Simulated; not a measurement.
# K2Nb2Se8Ag4, r2SCAN: a self-consistent calculation at fixed positions

Program: an electronic-structure code (development build), plane waves with its own PAW datasets. The cell is strained, with displaced atoms. It was generated, and needn't be a real material.

## Input

Lengths are in Å, energies in eV and positions fractional. Keys for the starting density, mixing and convergence are left out.

```yaml
crystal:
  lattice:
    - [-7.704292, 0.005903, -0.000898]
    - [0.000661, 0.010016, 5.692818]
    - [-0.006923, 9.497302, 2.863142]
  atoms:
    - { symbol: K, position: [0.751974, 0.467617, 0.363316] }
    - { symbol: K, position: [0.250583, 0.821444, 0.640021] }
    - { symbol: Nb, position: [0.752845, 0.00188, 0.774614] }
    - { symbol: Nb, position: [0.25029, 0.772251, 0.223661] }
    - { symbol: Se, position: [0.752195, 0.655646, 0.994618] }
    - { symbol: Se, position: [0.254539, 0.636198, 0.006156] }
    - { symbol: Ag, position: [0.743484, 0.478791, 0.782362] }
    - { symbol: Ag, position: [0.253128, 0.252619, 0.215822] }
    - { symbol: Se, position: [0.003974, 0.252685, 0.777908] }
    - { symbol: Se, position: [0.992425, 0.021921, 0.215035] }
    - { symbol: Se, position: [0.499689, 0.242749, 0.780584] }
    - { symbol: Se, position: [0.508889, 0.029568, 0.218153] }
    - { symbol: Ag, position: [0.005204, 0.916821, 0.005646] }
    - { symbol: Ag, position: [0.494044, 0.915445, 0.995534] }
    - { symbol: Se, position: [0.748499, 0.848263, 0.573507] }
    - { symbol: Se, position: [0.243544, 0.442126, 0.417069] }
kpoints:
  mp_grid: { grid: [3, 4, 2], shift: [0.5, 0.5, 0.5] }
magnetization:
  spin_polarized: false
scf:
  occupations: { method: fermi_dirac }
  lower_state_search: "off"
hamiltonian:
  pseudopotentials: { kind: paw }
  xc: r2scan
basis:
  ecutwfc: 500
```

## Result

- Free energy: -86462.6287 eV per cell, -5403.9143 eV per atom (its zero depends on the PAW datasets)
- Energy extrapolated to zero smearing: -86462.6286 eV per cell
- Valence electrons: 248
- k-points at the start of the run: 12
- Spin: not polarised

Electrons near each atom are the smooth valence density's integral over a sphere (radii in Å: K 1.40, Nb 1.40, Se 1.40, Ag 1.40). The spheres may overlap, only waves up to 11 Å⁻¹ are summed, and the values aren't ionic charges.

| Atom | Electrons |
|---|---|
| K 1 | 7.80 |
| K 2 | 7.80 |
| Nb 3 | 11.61 |
| Nb 4 | 11.69 |
| Se 5 | 15.27 |
| Se 6 | 15.29 |
| Ag 7 | 18.51 |
| Ag 8 | 18.49 |
| Se 9 | 15.28 |
| Se 10 | 15.36 |
| Se 11 | 15.40 |
| Se 12 | 15.29 |
| Ag 13 | 18.49 |
| Ag 14 | 18.49 |
| Se 15 | 15.17 |
| Se 16 | 15.27 |

Long-wave Fourier components of the smooth valence density, as its integral over the cell times exp(-iG·r), in electrons:

| h k l | d, Å | Re | Im |
|---|---|---|---|
| 0 0 1 | 9.492 | 52.5 | -0.69 |
| 1 0 0 | 7.704 | -0.57 | -0.08 |
| 1 0 1 | 5.986 | -56.5 | -3.34 |
| 1 0 -1 | 5.977 | 54.9 | -0.26 |
| 0 1 1 | 5.458 | 28.4 | 5.44 |
| 0 1 0 | 5.448 | 26.0 | 9.08 |
| 0 0 2 | 4.746 | -25.8 | -1.27 |
| 1 1 1 | 4.454 | 16.6 | -5.24 |
| 1 -1 -1 | 4.453 | -11.8 | -4.71 |
| 1 -1 0 | 4.449 | 12.7 | 5.05 |
| 1 1 0 | 4.447 | -13.4 | 5.86 |
| 0 1 2 | 4.240 | 14.3 | 35.1 |
| 0 1 -1 | 4.225 | 15.3 | 35.0 |
| 1 0 2 | 4.044 | -9.13 | -2.71 |

This state isn't known to be the ground state.
